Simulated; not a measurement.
# N4Os4O4P4, r2SCAN: a self-consistent calculation at fixed positions

Program: an electronic-structure code (development build), plane waves with its own PAW datasets. The cell is a known structure type with other elements put in, then strained and with its atoms displaced. It was generated, and needn't be a real material.

## Input

Lengths are in Å, energies in eV and positions fractional. Keys for the starting density, mixing and convergence are left out.

```yaml
crystal:
  lattice:
    - [7.286798, -0.076876, 0.022365]
    - [-0.038438, 3.765031, -0.049828]
    - [3.665786, -0.13819, 7.133158]
  atoms:
    - { symbol: "N", position: [0.056425, 0.245816, 0.148943] }
    - { symbol: "N", position: [0.540068, 0.275476, 0.167038] }
    - { symbol: "N", position: [0.45993, 0.748195, 0.840378] }
    - { symbol: "N", position: [0.955897, 0.742617, 0.826805] }
    - { symbol: Os, position: [0.148148, 0.251678, 0.485363], spin: 2.0 }
    - { symbol: Os, position: [0.651357, 0.248105, 0.487083], spin: 2.0 }
    - { symbol: Os, position: [0.391531, 0.738111, 0.487984], spin: 2.0 }
    - { symbol: Os, position: [0.866296, 0.748019, 0.506347], spin: 2.0 }
    - { symbol: O, position: [0.395697, 0.250823, 0.980019] }
    - { symbol: O, position: [0.874674, 0.268738, 0.001473] }
    - { symbol: O, position: [0.138879, 0.743057, 0.003155] }
    - { symbol: O, position: [0.61067, 0.73318, 0.003348] }
    - { symbol: P, position: [0.310773, 0.245142, 0.627065] }
    - { symbol: P, position: [0.826142, 0.253249, 0.607834] }
    - { symbol: P, position: [0.17919, 0.716298, 0.378809] }
    - { symbol: P, position: [0.685078, 0.768616, 0.363395] }
kpoints:
  mp_grid: { grid: [3, 5, 3], shift: [0.5, 0.5, 0.0] }
magnetization:
  spin_polarized: true
scf:
  occupations: { method: gaussian, width: 0.0203 }
hamiltonian:
  pseudopotentials: { kind: paw }
  xc: r2scan
total_charge: -1
basis:
  ecutwfc: 500
```

## Result

- Free energy: -52377.7516 eV per cell, -3273.6095 eV per atom (its zero depends on the PAW datasets)
- Energy extrapolated to zero smearing: -52377.7510 eV per cell
- Valence electrons: 129
- k-points at the start of the run: 23
- Spin: collinear
- Total spin moment of the cell: about 0.6 μB

Electrons near each atom are the smooth valence density's integral over a sphere (radii in Å: N 1.02, Os 1.40, O 0.95, P 1.39). The spheres may overlap, only waves up to 11 Å⁻¹ are summed, and the values aren't ionic charges. The spin moments are the program's own, from other spheres that don't overlap.

| Atom | Electrons | Spin moment, μB |
|---|---|---|
| N 1 | 4.14 | 1.46 |
| N 2 | 4.18 | -1.50 |
| N 3 | 4.16 | -1.09 |
| N 4 | 4.16 | 1.78 |
| Os 5 | 16.68 | 0.00 |
| Os 6 | 16.66 | -0.01 |
| Os 7 | 16.60 | -0.02 |
| Os 8 | 16.69 | -0.01 |
| O 9 | 5.23 | 1.01 |
| O 10 | 5.19 | -1.24 |
| O 11 | 5.25 | -0.76 |
| O 12 | 5.23 | 1.02 |
| P 13 | 6.71 | 0.00 |
| P 14 | 7.81 | -0.01 |
| P 15 | 7.35 | -0.02 |
| P 16 | 7.52 | 0.00 |

Long-wave Fourier components of the smooth valence density, as its integral over the cell times exp(-iG·r), in electrons:

| h k l | d, Å | Re | Im |
|---|---|---|---|
| 0 0 1 | 7.120 | -36.6 | -2.72 |
| 1 0 1 | 6.501 | -0.88 | -1.16 |
| 1 0 0 | 6.471 | -2.15 | 1.18 |
| 1 0 2 | 3.988 | 0.92 | -2.09 |
| 1 0 -1 | 3.966 | 0.11 | -2.95 |
| 0 1 0 | 3.763 | -3.17 | 0.04 |
| 2 0 1 | 3.643 | 3.88 | -0.41 |
| 0 0 2 | 3.560 | 55.0 | 4.86 |
| 0 1 -1 | 3.365 | 5.92 | -0.35 |
| 1 -1 1 | 3.301 | 0.13 | -1.74 |
| 0 1 1 | 3.291 | -6.97 | 0.51 |
| 1 -1 0 | 3.262 | 0.93 | 1.78 |
| 2 0 2 | 3.251 | -8.33 | 0.56 |
| 1 1 0 | 3.245 | -0.22 | -0.95 |

This state isn't known to be the ground state.
